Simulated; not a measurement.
# Ba2NaO6Re, a composed functional: a self-consistent calculation at fixed positions

Program: an electronic-structure code (development build), plane waves with its own PAW datasets. The cell is a known structure type with other elements put in, at an estimated volume. It was generated, and needn't be a real material.

## Input

Lengths are in Å, energies in eV and positions fractional. Keys for the starting density, mixing and convergence are left out.

```yaml
crystal:
  lattice:
    - [0.0, 4.145201, 4.145201]
    - [4.145201, 0.0, 4.145201]
    - [4.145201, 4.145201, 0.0]
  atoms:
    - { symbol: Ba, position: [0.25, 0.25, 0.25] }
    - { symbol: Ba, position: [0.75, 0.75, 0.75] }
    - { symbol: Na, position: [0.5, 0.5, 0.5] }
    - { symbol: O, position: [0.75, 0.25, 0.25] }
    - { symbol: O, position: [0.25, 0.75, 0.25] }
    - { symbol: O, position: [0.25, 0.75, 0.75] }
    - { symbol: O, position: [0.75, 0.25, 0.75] }
    - { symbol: O, position: [0.25, 0.25, 0.75] }
    - { symbol: O, position: [0.75, 0.75, 0.25] }
    - { symbol: Re, position: [0.0, 0.0, 0.0] }
kpoints:
  mp_grid: { grid: [2, 2, 2], shift: [0, 0, 0] }
magnetization:
  spin_polarized: false
scf:
  occupations: { method: fermi_dirac }
hamiltonian:
  pseudopotentials: { kind: paw }
  xc:
    exchange: pbe
    correlation: pbe
    exx: { coeff: 0.391, omega: 0.118 }
basis:
  ecutwfc: 420
```

## Result

The hybrid ran on the mesh above. Its free energy and density were then corrected to a 4×4×4 mesh, by adding the change that a PBE run showed between the two meshes.

- Free energy: -27676.1250 eV per cell, -2767.6125 eV per atom (its zero depends on the PAW datasets)
- Valence electrons: 80
- k-points at the start of the run: 3
- Spin: not polarised

Electrons near each atom are the smooth valence density's integral over a sphere (radii in Å: Ba 1.40, Na 1.40, O 0.95, Re 1.40). The spheres may overlap, only waves up to 11 Å⁻¹ are summed, and the values aren't ionic charges.

| Atom | Electrons |
|---|---|
| Ba 1 | 7.33 |
| Ba 2 | 7.33 |
| Na 3 | 9.28 |
| O 4 | 5.63 |
| O 5 | 5.63 |
| O 6 | 5.63 |
| O 7 | 5.63 |
| O 8 | 5.63 |
| O 9 | 5.63 |
| Re 10 | 13.40 |

Long-wave Fourier components of the smooth valence density, as its integral over the cell times exp(-iG·r), in electrons:

| h k l | d, Å | Re | Im |
|---|---|---|---|
| 1 1 1 | 4.787 | 3.31 | 0.00 |
| 0 0 1 | 4.787 | 3.31 | 0.00 |
| 0 1 0 | 4.787 | 3.31 | 0.00 |
| 1 0 0 | 4.787 | 3.31 | 0.00 |
| 0 1 1 | 4.145 | 17.4 | 0.00 |
| 1 0 1 | 4.145 | 17.4 | 0.00 |
| 1 1 0 | 4.145 | 17.4 | 0.00 |
| 0 1 -1 | 2.931 | 11.9 | 0.00 |
| 1 0 -1 | 2.931 | 11.9 | 0.00 |
| 1 1 2 | 2.931 | 11.9 | 0.00 |
| 1 2 1 | 2.931 | 11.9 | 0.00 |
| 1 -1 0 | 2.931 | 11.9 | 0.00 |
| 2 1 1 | 2.931 | 11.9 | 0.00 |
| 0 1 2 | 2.500 | 0.10 | 0.00 |

This state isn't known to be the ground state.
